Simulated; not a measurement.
# Rh4Pd2, r2SCAN +U with spin-orbit coupling: a self-consistent calculation at fixed positions

Program: an electronic-structure code (development build), plane waves with its own PAW datasets. The cell is a known structure type with other elements put in, at an estimated volume. It was generated, and needn't be a real material.

## Input

Lengths are in Å, energies in eV and positions fractional. Keys for the starting density, mixing and convergence are left out.

```yaml
crystal:
  lattice:
    - [0.0, 3.439497, 3.439497]
    - [3.439497, 0.0, 3.439497]
    - [3.439497, 3.439497, 0.0]
  atoms:
    - { symbol: Rh, position: [0.625, 0.625, 0.625], spin: 1, spin_axis: [0.0, 0.70711, 0.70711] }
    - { symbol: Rh, position: [0.125, 0.625, 0.625], spin: 1, spin_axis: [0.0, 0.70711, 0.70711] }
    - { symbol: Rh, position: [0.625, 0.625, 0.125], spin: 1, spin_axis: [0.0, 0.70711, 0.70711] }
    - { symbol: Rh, position: [0.625, 0.125, 0.625], spin: 1, spin_axis: [0.0, 0.70711, 0.70711] }
    - { symbol: Pd, position: [0.0, 0.0, 0.0], spin: 1, spin_axis: [0.0, 0.70711, 0.70711] }
    - { symbol: Pd, position: [0.25, 0.25, 0.25], spin: 1, spin_axis: [0.0, 0.70711, 0.70711] }
kpoints:
  mp_grid: { grid: [5, 5, 5], shift: [0.0, 0.0, 0.0] }
magnetization:
  noncollinear: true
  spin_orbit: true
scf:
  occupations: { method: fermi_dirac }
hamiltonian:
  pseudopotentials: { kind: paw_fr }
  xc: r2scan
  hubbard:
    projectors: all-electron-ortho-atomic
    sites: [{ species: Pd, l: d, u_eff: 3.02 }]
basis:
  ecutwfc: 500
```

## Result

- Free energy: -39586.0533 eV per cell, -6597.6756 eV per atom (its zero depends on the PAW datasets)
- Energy extrapolated to zero smearing: -39585.9352 eV per cell
- Valence electrons: 104
- k-points at the start of the run: 27
- Spin: spinor wavefunctions
- Total spin moment of the cell: about (0.0, 2.9, 2.9) μB

Electrons near each atom are the smooth valence density's integral over a sphere (radii in Å: Rh 1.40, Pd 1.40). The spheres may overlap, only waves up to 11 Å⁻¹ are summed, and the values aren't ionic charges. The spin moments are the program's own, under a smooth weight round each atom that overlaps its neighbours', so an atom can show some of a neighbour's spin and they needn't add up to the total.

| Atom | Electrons | Spin moment (x, y, z), μB |
|---|---|---|
| Rh 1 | 16.83 | 0.00, 0.58, 0.58 |
| Rh 2 | 16.83 | 0.00, 0.58, 0.58 |
| Rh 3 | 16.83 | 0.00, 0.58, 0.58 |
| Rh 4 | 16.83 | 0.00, 0.58, 0.58 |
| Pd 5 | 17.42 | 0.00, 0.21, 0.21 |
| Pd 6 | 17.42 | 0.00, 0.21, 0.21 |

Eigenvalues of the Hubbard occupation matrices (spin and orbital together):

- Pd 5 4d: 0.87 0.87 0.94 0.94 0.95 0.97 0.97 0.98 0.98 0.98
- Pd 6 4d: 0.87 0.87 0.94 0.94 0.95 0.97 0.97 0.98 0.98 0.98

Long-wave Fourier components of the smooth valence density, as its integral over the cell times exp(-iG·r), in electrons:

| h k l | d, Å | Re | Im |
|---|---|---|---|
| 0 0 1 | 3.972 | -4.22 | 4.22 |
| 0 1 0 | 3.972 | -4.22 | 4.22 |
| 1 0 0 | 3.972 | -4.22 | 4.22 |
| 1 1 1 | 3.972 | -4.22 | -4.22 |
| 1 2 1 | 2.432 | 19.2 | 0.00 |
| 2 1 1 | 2.432 | 19.2 | 0.00 |
| 0 1 -1 | 2.432 | 19.2 | 0.00 |
| 1 0 -1 | 2.432 | 19.2 | 0.00 |
| 1 1 2 | 2.432 | 19.2 | 0.00 |
| 1 -1 0 | 2.432 | 19.2 | 0.00 |
| 0 1 2 | 2.074 | 17.8 | 17.8 |
| 0 2 1 | 2.074 | 17.8 | 17.8 |
| 1 0 2 | 2.074 | 17.8 | 17.8 |
| 1 1 -1 | 2.074 | 17.8 | -17.8 |

This state isn't known to be the ground state.
